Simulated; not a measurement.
# Rh2C2N6, a composed functional: a self-consistent calculation at fixed positions

Program: an electronic-structure code (development build), plane waves with its own PAW datasets. The cell is a known structure type with other elements put in, at an estimated volume. It was generated, and needn't be a real material.

## Input

Lengths are in Å, energies in eV and positions fractional. Keys for the starting density, mixing and convergence are left out.

```yaml
crystal:
  lattice:
    - [4.53125291, 0.0, 0.0]
    - [-2.26562595, 3.92418709, 0.0]
    - [-2.26562595, 1.30806236, 4.39444432]
  atoms:
    - { symbol: Rh, position: [0.0, 0.0, 0.0] }
    - { symbol: Rh, position: [0.5, 0.5, 0.5] }
    - { symbol: C, position: [0.25, 0.75, 0.75] }
    - { symbol: C, position: [0.75, 0.25, 0.25] }
    - { symbol: "N", position: [0.5392, 0.75, 0.75] }
    - { symbol: "N", position: [0.25, 0.0392, 0.75] }
    - { symbol: "N", position: [0.9608, 0.4608, 0.75] }
    - { symbol: "N", position: [0.4608, 0.25, 0.25] }
    - { symbol: "N", position: [0.75, 0.9608, 0.25] }
    - { symbol: "N", position: [0.0392, 0.5392, 0.25] }
kpoints:
  mp_grid: { grid: [5, 5, 4], shift: [0.0, 0.0, 0.5] }
magnetization:
  spin_polarized: false
scf:
  occupations: { method: fermi_dirac, width: 0.0151 }
  lower_state_search: "off"
hamiltonian:
  pseudopotentials: { kind: paw }
  xc: { exchange: { rpw86: 0.38, b88: 0.62 }, correlation: pbe }
basis:
  ecutwfc: 420
```

## Result

- Free energy: -15677.8264 eV per cell, -1567.7826 eV per atom (its zero depends on the PAW datasets)
- Energy extrapolated to zero smearing: -15677.8256 eV per cell
- Valence electrons: 72
- k-points at the start of the run: 30
- Spin: not polarised

Electrons near each atom are the smooth valence density's integral over a sphere (radii in Å: Rh 1.40, C 1.06, N 1.02). The spheres may overlap, only waves up to 11 Å⁻¹ are summed, and the values aren't ionic charges.

| Atom | Electrons |
|---|---|
| Rh 1 | 17.40 |
| Rh 2 | 17.40 |
| C 3 | 5.64 |
| C 4 | 5.64 |
| N 5 | 5.38 |
| N 6 | 5.38 |
| N 7 | 5.38 |
| N 8 | 5.38 |
| N 9 | 5.38 |
| N 10 | 5.38 |

Long-wave Fourier components of the smooth valence density, as its integral over the cell times exp(-iG·r), in electrons:

| h k l | d, Å | Re | Im |
|---|---|---|---|
| 0 1 1 | 3.372 | 14.5 | 0.00 |
| 1 0 -1 | 3.372 | 14.5 | 0.00 |
| 1 -1 0 | 3.372 | 14.5 | 0.00 |
| 0 1 -1 | 2.524 | 24.4 | 0.00 |
| 1 0 1 | 2.524 | 24.4 | 0.00 |
| 1 -1 -2 | 2.524 | 24.4 | 0.00 |
| 1 1 0 | 2.266 | 11.9 | 0.00 |
| 1 -2 -1 | 2.266 | 11.9 | 0.00 |
| 2 -1 -1 | 2.266 | 11.9 | 0.00 |
| 0 0 2 | 2.197 | -2.27 | 0.00 |
| 1 1 -1 | 2.014 | -10.2 | 0.00 |
| 1 -2 0 | 2.014 | 10.2 | 0.00 |
| 1 -2 -2 | 2.014 | -10.2 | 0.00 |
| 1 1 1 | 2.014 | 10.2 | 0.00 |

This state isn't known to be the ground state.
